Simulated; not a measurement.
# CB2TbNi2, PBE: a self-consistent calculation at fixed positions

Program: an electronic-structure code (development build), plane waves with its own PAW datasets. The cell is strained, with displaced atoms. It was generated, and needn't be a real material.

## Input

Lengths are in Å, energies in eV and positions fractional. Keys for the starting density, mixing and convergence are left out.

```yaml
crystal:
  lattice:
    - [0.057142, 3.732882, 0.170473]
    - [3.612496, 0.057142, 0.076142]
    - [1.722691, 1.643971, -5.041083]
  atoms:
    - { symbol: C, position: [0.998557, 0.018852, 0.99815] }
    - { symbol: B, position: [0.147366, 0.140307, 0.706321] }
    - { symbol: B, position: [0.877599, 0.867507, 0.291068] }
    - { symbol: Tb, position: [0.524085, 0.521722, 0.985038] }
    - { symbol: Ni, position: [0.741788, 0.259654, 0.500346] }
    - { symbol: Ni, position: [0.24348, 0.739085, 0.500315] }
kpoints:
  mp_grid: { grid: [5, 5, 4], shift: [0.5, 0.0, 0.0] }
magnetization:
  spin_polarized: false
scf:
  occupations: { method: fermi_dirac }
  lower_state_search: "off"
hamiltonian:
  pseudopotentials: { kind: paw }
  xc: pbe
basis:
  ecutwfc: 420
```

## Result

- Free energy: -22183.4612 eV per cell, -3697.2435 eV per atom (its zero depends on the PAW datasets)
- Energy extrapolated to zero smearing: -22183.0400 eV per cell
- Valence electrons: 65
- k-points at the start of the run: 51
- Spin: not polarised

Electrons near each atom are the smooth valence density's integral over a sphere (radii in Å: C 1.06, B 1.15, Tb 1.40, Ni 1.38). The spheres may overlap, only waves up to 11 Å⁻¹ are summed, and the values aren't ionic charges.

| Atom | Electrons |
|---|---|
| C 1 | 4.15 |
| B 2 | 3.27 |
| B 3 | 3.28 |
| Tb 4 | 16.92 |
| Ni 5 | 18.01 |
| Ni 6 | 18.06 |

Long-wave Fourier components of the smooth valence density, as its integral over the cell times exp(-iG·r), in electrons:

| h k l | d, Å | Re | Im |
|---|---|---|---|
| 0 0 1 | 5.144 | -14.7 | 1.57 |
| 1 0 0 | 3.607 | -8.05 | 1.83 |
| 0 1 0 | 3.450 | -9.70 | 1.37 |
| 1 0 1 | 3.398 | -8.06 | 0.67 |
| 0 1 1 | 3.363 | -6.31 | 0.23 |
| 1 0 -1 | 2.647 | -9.94 | 2.74 |
| 1 1 1 | 2.627 | -10.8 | -3.66 |
| 0 0 2 | 2.572 | 35.3 | 1.82 |
| 1 -1 0 | 2.554 | -10.7 | -1.08 |
| 0 1 -1 | 2.538 | -8.08 | 2.11 |
| 0 1 2 | 2.437 | -11.1 | -0.66 |
| 1 1 0 | 2.436 | 35.0 | -1.70 |
| 1 0 2 | 2.412 | -9.55 | -0.17 |
| 1 -1 -1 | 2.321 | 33.7 | 0.27 |

This state isn't known to be the ground state.
